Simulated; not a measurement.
# O6B2S2, a composed functional: a self-consistent calculation at fixed positions

Program: an electronic-structure code (development build), plane waves with its own PAW datasets. The cell is a known structure type with other elements put in, then strained and with its atoms displaced. It was generated, and needn't be a real material.

## Input

Lengths are in Å, energies in eV and positions fractional. Keys for the starting density, mixing and convergence are left out.

```yaml
crystal:
  lattice:
    - [4.874661, -0.003665, 0.057903]
    - [-2.440504, 4.12531, 0.026135]
    - [-2.376348, 1.444479, 5.246365]
  atoms:
    - { symbol: O, position: [0.999578, 0.770902, 0.737834] }
    - { symbol: O, position: [0.233009, 0.428993, 0.765747] }
    - { symbol: O, position: [0.512397, 0.054671, 0.722637] }
    - { symbol: O, position: [0.023156, 0.220532, 0.265718] }
    - { symbol: O, position: [0.748776, 0.55719, 0.243683] }
    - { symbol: O, position: [0.457852, 0.944845, 0.249967] }
    - { symbol: B, position: [0.234399, 0.747625, 0.743175] }
    - { symbol: B, position: [0.740066, 0.248656, 0.234028] }
    - { symbol: S, position: [0.011189, 0.055165, 0.96725] }
    - { symbol: S, position: [0.488908, 0.504331, 0.501955] }
kpoints:
  mp_grid: { grid: [3, 3, 2], shift: [0, 0, 0] }
magnetization:
  spin_polarized: false
scf:
  occupations: { method: fermi_dirac }
hamiltonian:
  pseudopotentials: { kind: paw }
  xc: { exchange: pbesol, correlation: pbesol, exx: { coeff: 0.235 } }
basis:
  ecutwfc: 420
```

## Result

The hybrid ran on the mesh above. Its free energy and density were then corrected to a 5×5×4 mesh, by adding the change that a PBEsol run showed between the two meshes.

- Free energy: -5452.7387 eV per cell, -545.2739 eV per atom (its zero depends on the PAW datasets)
- Valence electrons: 54
- k-points at the start of the run: 10
- Spin: not polarised

Electrons near each atom are the smooth valence density's integral over a sphere (radii in Å: O 0.95, B 1.15, S 1.32). The spheres may overlap, only waves up to 11 Å⁻¹ are summed, and the values aren't ionic charges.

| Atom | Electrons |
|---|---|
| O 1 | 5.98 |
| O 2 | 5.80 |
| O 3 | 5.75 |
| O 4 | 5.72 |
| O 5 | 5.65 |
| O 6 | 5.73 |
| B 7 | 5.76 |
| B 8 | 4.73 |
| S 9 | 5.13 |
| S 10 | 4.82 |

Long-wave Fourier components of the smooth valence density, as its integral over the cell times exp(-iG·r), in electrons:

| h k l | d, Å | Re | Im |
|---|---|---|---|
| 0 0 1 | 5.255 | -1.10 | 0.77 |
| 1 0 0 | 4.085 | 0.84 | -2.06 |
| 1 -1 -1 | 4.051 | -1.42 | 1.23 |
| 0 1 0 | 3.963 | 1.77 | -1.25 |
| 1 -1 0 | 3.717 | -0.96 | -0.29 |
| 0 1 1 | 3.693 | -1.03 | -0.60 |
| 1 0 -1 | 3.650 | -4.25 | -1.49 |
| 1 0 1 | 2.921 | 13.0 | 1.02 |
| 1 -1 -2 | 2.864 | 12.6 | -0.74 |
| 0 1 -1 | 2.812 | 6.81 | -0.89 |
| 0 0 2 | 2.627 | -22.1 | -0.32 |
| 0 1 2 | 2.537 | 0.07 | -1.32 |
| 1 -1 1 | 2.530 | 2.11 | 0.26 |
| 1 0 -2 | 2.480 | -2.07 | -1.24 |

This state isn't known to be the ground state.
